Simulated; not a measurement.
# CdIn2Te4, r2SCAN: a self-consistent calculation at fixed positions

Program: an electronic-structure code (development build), plane waves with its own PAW datasets. The cell is strained, with displaced atoms. It was generated, and needn't be a real material.

## Input

Lengths are in Å, energies in eV and positions fractional. Keys for the starting density, mixing and convergence are left out.

```yaml
crystal:
  lattice:
    - [-0.0211, 6.313951, -0.048134]
    - [6.362629, -0.0211, -0.023921]
    - [3.194668, 3.194524, -6.415978]
  atoms:
    - { symbol: Cd, position: [0.042905, 0.07343, 0.979823] }
    - { symbol: In, position: [0.509531, 0.522472, 0.019209] }
    - { symbol: In, position: [0.727178, 0.198214, 0.543223] }
    - { symbol: Te, position: [0.412107, 0.410562, 0.742702] }
    - { symbol: Te, position: [0.575175, 0.088339, 0.303478] }
    - { symbol: Te, position: [0.890817, 0.9354, 0.707928] }
    - { symbol: Te, position: [0.145315, 0.681701, 0.273329] }
kpoints:
  mp_grid: { grid: [3, 3, 3], shift: [0.5, 0.0, 0.0] }
magnetization:
  spin_polarized: false
scf:
  occupations: { method: fermi_dirac }
  lower_state_search: "off"
hamiltonian:
  pseudopotentials: { kind: paw }
  xc: r2scan
basis:
  ecutwfc: 500
```

## Result

- Free energy: -47471.6965 eV per cell, -6781.6709 eV per atom (its zero depends on the PAW datasets)
- Energy extrapolated to zero smearing: -47471.6963 eV per cell
- Valence electrons: 110
- k-points at the start of the run: 14
- Spin: not polarised

Electrons near each atom are the smooth valence density's integral over a sphere (radii in Å: Cd 1.40, In 1.40, Te 1.40). The spheres may overlap, only waves up to 11 Å⁻¹ are summed, and the values aren't ionic charges.

| Atom | Electrons |
|---|---|
| Cd 1 | 18.70 |
| In 2 | 11.34 |
| In 3 | 11.81 |
| Te 4 | 14.23 |
| Te 5 | 14.09 |
| Te 6 | 14.44 |
| Te 7 | 14.06 |

Long-wave Fourier components of the smooth valence density, as its integral over the cell times exp(-iG·r), in electrons:

| h k l | d, Å | Re | Im |
|---|---|---|---|
| 0 0 1 | 6.379 | 7.22 | 4.29 |
| 0 1 1 | 5.711 | 7.46 | 2.56 |
| 1 0 1 | 5.693 | -0.04 | -11.8 |
| 0 1 0 | 5.676 | 15.3 | -13.1 |
| 1 0 0 | 5.625 | -0.13 | 3.47 |
| 1 -1 0 | 4.497 | 16.0 | 5.19 |
| 1 1 1 | 4.466 | 11.7 | -11.5 |
| 1 1 2 | 3.687 | 17.6 | -51.5 |
| 1 -1 1 | 3.685 | 26.7 | 42.6 |
| 1 -1 -1 | 3.666 | 40.3 | -38.7 |
| 1 1 0 | 3.631 | 36.8 | 30.7 |
| 1 0 2 | 3.552 | 15.4 | 6.59 |
| 0 1 2 | 3.548 | 4.84 | -10.8 |
| 0 1 -1 | 3.523 | -11.4 | 2.19 |

This state isn't known to be the ground state.
